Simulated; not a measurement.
# EuH6, PBE: a self-consistent calculation at fixed positions

Program: an electronic-structure code (development build), plane waves with its own PAW datasets. The system is an isolated atom, molecule or cluster in a periodic box.

## Input

Lengths are in Å, energies in eV and positions fractional. Keys for the starting density, mixing and convergence are left out.

```yaml
crystal:
  lattice:
    - [14.809656, 0.0, 0.0]
    - [0.0, 13.667475, 0.0]
    - [0.0, 0.0, 13.673851]
  atoms:
    - { symbol: Eu, position: [0.499700286, 0.492277369, 0.497309413], spin: 7 }
    - { symbol: H, position: [0.522043822, 0.374099348, 0.383083939] }
    - { symbol: H, position: [0.654752715, 0.528038175, 0.499002213] }
    - { symbol: H, position: [0.47942724, 0.625900652, 0.617727037] }
    - { symbol: H, position: [0.345247285, 0.467137681, 0.496274229] }
    - { symbol: H, position: [0.518884269, 0.378077338, 0.626075081] }
    - { symbol: H, position: [0.484620589, 0.614336088, 0.373924919] }
kpoints:
  mp_grid: { grid: [1, 1, 1], shift: [0.0, 0.0, 0.0] }
magnetization:
  spin_polarized: true
scf:
  occupations: { method: fermi_dirac }
hamiltonian:
  pseudopotentials: { kind: paw }
  xc: pbe
basis:
  ecutwfc: 420
```

## Result

- Free energy: -8852.4740 eV per cell, -1264.6391 eV per atom (its zero depends on the PAW datasets)
- Energy extrapolated to zero smearing: -8852.3666 eV per cell
- Valence electrons: 23
- k-points at the start of the run: 1
- Spin: collinear
- Total spin moment of the cell: about 3.0 μB

Electrons near each atom are the smooth valence density's integral over a sphere (radii in Å: Eu 1.40, H 0.66). The spheres may overlap, only waves up to 11 Å⁻¹ are summed, and the values aren't ionic charges. The spin moments are the program's own, from other spheres that don't overlap.

| Atom | Electrons | Spin moment, μB |
|---|---|---|
| Eu 1 | 14.64 | 6.21 |
| H 2 | 0.54 | -0.39 |
| H 3 | 0.53 | -0.45 |
| H 4 | 0.50 | -0.53 |
| H 5 | 0.54 | -0.41 |
| H 6 | 0.52 | -0.45 |
| H 7 | 0.52 | -0.47 |

Long-wave Fourier components of the smooth valence density, as its integral over the cell times exp(-iG·r), in electrons:

| h k l | d, Å | Re | Im |
|---|---|---|---|
| 1 0 0 | 14.810 | -21.4 | 0.00 |
| 0 0 1 | 13.674 | -21.1 | -0.33 |
| 0 1 0 | 13.668 | -21.0 | -0.88 |
| 1 0 1 | 10.046 | 19.6 | 0.31 |
| 1 0 -1 | 10.046 | 19.6 | -0.30 |
| 1 1 0 | 10.044 | 19.6 | 0.85 |
| 1 -1 0 | 10.044 | 19.5 | -0.83 |
| 0 1 1 | 9.667 | 19.5 | 1.16 |
| 0 1 -1 | 9.667 | 19.6 | 0.50 |
| 1 1 1 | 8.095 | -18.1 | -1.11 |
| 1 1 -1 | 8.095 | -18.1 | -0.51 |
| 1 -1 1 | 8.095 | -18.3 | 0.46 |
| 1 -1 -1 | 8.095 | -18.2 | 1.10 |
| 2 0 0 | 7.405 | 17.8 | -0.02 |

This state isn't known to be the ground state.
